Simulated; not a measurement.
# MnAuSb, r2SCAN: a self-consistent calculation at fixed positions

Program: an electronic-structure code (development build), plane waves with its own PAW datasets. The cell is a slab in vacuum. It was generated, and needn't be a real material.

## Input

Lengths are in Å, energies in eV and positions fractional. Keys for the starting density, mixing and convergence are left out.

```yaml
crystal:
  lattice:
    - [4.486282, 0.0, 0.0]
    - [2.255512, 3.897947, 0.0]
    - [0.0, 0.0, 19.76183099]
  atoms:
    - { symbol: Mn, position: [0.556844, 0.540217, 0.43012209] }
    - { symbol: Au, position: [0.555359, 0.528623, 0.56987791] }
    - { symbol: Sb, position: [0.21441, 0.203253, 0.52637439] }
kpoints:
  mp_grid: { grid: [5, 5, 1], shift: [0.5, 0.5, 0.0] }
magnetization:
  spin_polarized: false
scf:
  occupations: { method: gaussian, width: 0.0151 }
  lower_state_search: "off"
hamiltonian:
  pseudopotentials: { kind: paw }
  xc: r2scan
efield:
  axis: 3
  dipole_correction: true
  amplitude: -0.195
basis:
  ecutwfc: 500
```

## Result

- Free energy: -23559.7962 eV per cell, -7853.2654 eV per atom (its zero depends on the PAW datasets)
- Energy extrapolated to zero smearing: -23559.7956 eV per cell
- Valence electrons: 49
- k-points at the start of the run: 13
- Spin: not polarised

Electrons near each atom are the smooth valence density's integral over a sphere (radii in Å: Mn 1.40, Au 1.40, Sb 1.40). The spheres may overlap, only waves up to 11 Å⁻¹ are summed, and the values aren't ionic charges.

| Atom | Electrons |
|---|---|
| Mn 1 | 13.76 |
| Au 2 | 17.85 |
| Sb 3 | 13.02 |

Long-wave Fourier components of the smooth valence density, as its integral over the cell times exp(-iG·r), in electrons:

| h k l | d, Å | Re | Im |
|---|---|---|---|
| 0 0 1 | 19.762 | -45.0 | 4.16 |
| 0 0 2 | 9.881 | 34.2 | -7.52 |
| 0 0 3 | 6.587 | -19.4 | 9.55 |
| 0 0 4 | 4.941 | 4.31 | -10.2 |
| 0 0 5 | 3.952 | 7.93 | 9.72 |
| 0 1 0 | 3.898 | -22.1 | -4.73 |
| 1 1 0 | 3.894 | 12.5 | -19.1 |
| 1 0 0 | 3.883 | -21.8 | -1.46 |
| 0 1 1 | 3.824 | 21.4 | 4.48 |
| 0 1 -1 | 3.824 | 17.8 | 5.58 |
| 1 1 1 | 3.820 | -9.53 | 17.1 |
| 1 1 -1 | 3.820 | -11.5 | 17.9 |
| 1 0 1 | 3.810 | 20.8 | 1.55 |
| 1 0 -1 | 3.810 | 18.0 | 2.67 |

This state isn't known to be the ground state.
